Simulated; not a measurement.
# O, PBE: a self-consistent calculation at fixed positions

Program: an electronic-structure code (development build), plane waves with its own PAW datasets. The system is an isolated atom, molecule or cluster in a periodic box.

## Input

Lengths are in Å, energies in eV and positions fractional. Keys for the starting density, mixing and convergence are left out.

```yaml
crystal:
  lattice:
    - [11.020434, 0.0, 0.0]
    - [0.0, 8.312744, 0.0]
    - [0.0, 0.0, 11.591802]
  atoms:
    - { symbol: O, position: [0.797597, 0.602831, 0.006128] }
kpoints:
  mp_grid: { grid: [1, 1, 1], shift: [0.0, 0.0, 0.0] }
magnetization:
  spin_polarized: false
scf:
  occupations: { method: fermi_dirac }
  lower_state_search: "off"
hamiltonian:
  pseudopotentials: { kind: paw }
  xc: pbe
basis:
  ecutwfc: 420
```

## Result

- Free energy: -560.3391 eV per cell, -560.3391 eV per atom (its zero depends on the PAW datasets)
- Energy extrapolated to zero smearing: -560.1482 eV per cell
- Valence electrons: 6
- k-points at the start of the run: 1
- Spin: not polarised

Electrons near each atom are the smooth valence density's integral over a sphere (radii in Å: O 0.95). The spheres may overlap, only waves up to 11 Å⁻¹ are summed, and the values aren't ionic charges.

| Atom | Electrons |
|---|---|
| O 1 | 5.00 |

Long-wave Fourier components of the smooth valence density, as its integral over the cell times exp(-iG·r), in electrons:

| h k l | d, Å | Re | Im |
|---|---|---|---|
| 0 0 1 | 11.592 | 5.84 | -0.23 |
| 1 0 0 | 11.020 | 1.72 | 5.57 |
| 0 1 0 | 8.313 | -4.55 | 3.43 |
| 1 0 1 | 7.987 | 1.88 | 5.36 |
| 1 0 -1 | 7.987 | 1.46 | 5.49 |
| 0 1 1 | 6.755 | -4.30 | 3.51 |
| 0 1 -1 | 6.755 | -4.56 | 3.17 |
| 1 1 0 | 6.636 | -4.49 | -3.24 |
| 1 -1 0 | 6.636 | 1.88 | -5.21 |
| 0 0 2 | 5.796 | 5.39 | -0.42 |
| 1 1 1 | 5.759 | -4.50 | -2.99 |
| 1 1 -1 | 5.759 | -4.25 | -3.33 |
| 1 -1 1 | 5.759 | 1.64 | -5.14 |
| 1 -1 -1 | 5.759 | 2.03 | -5.00 |

This state isn't known to be the ground state.
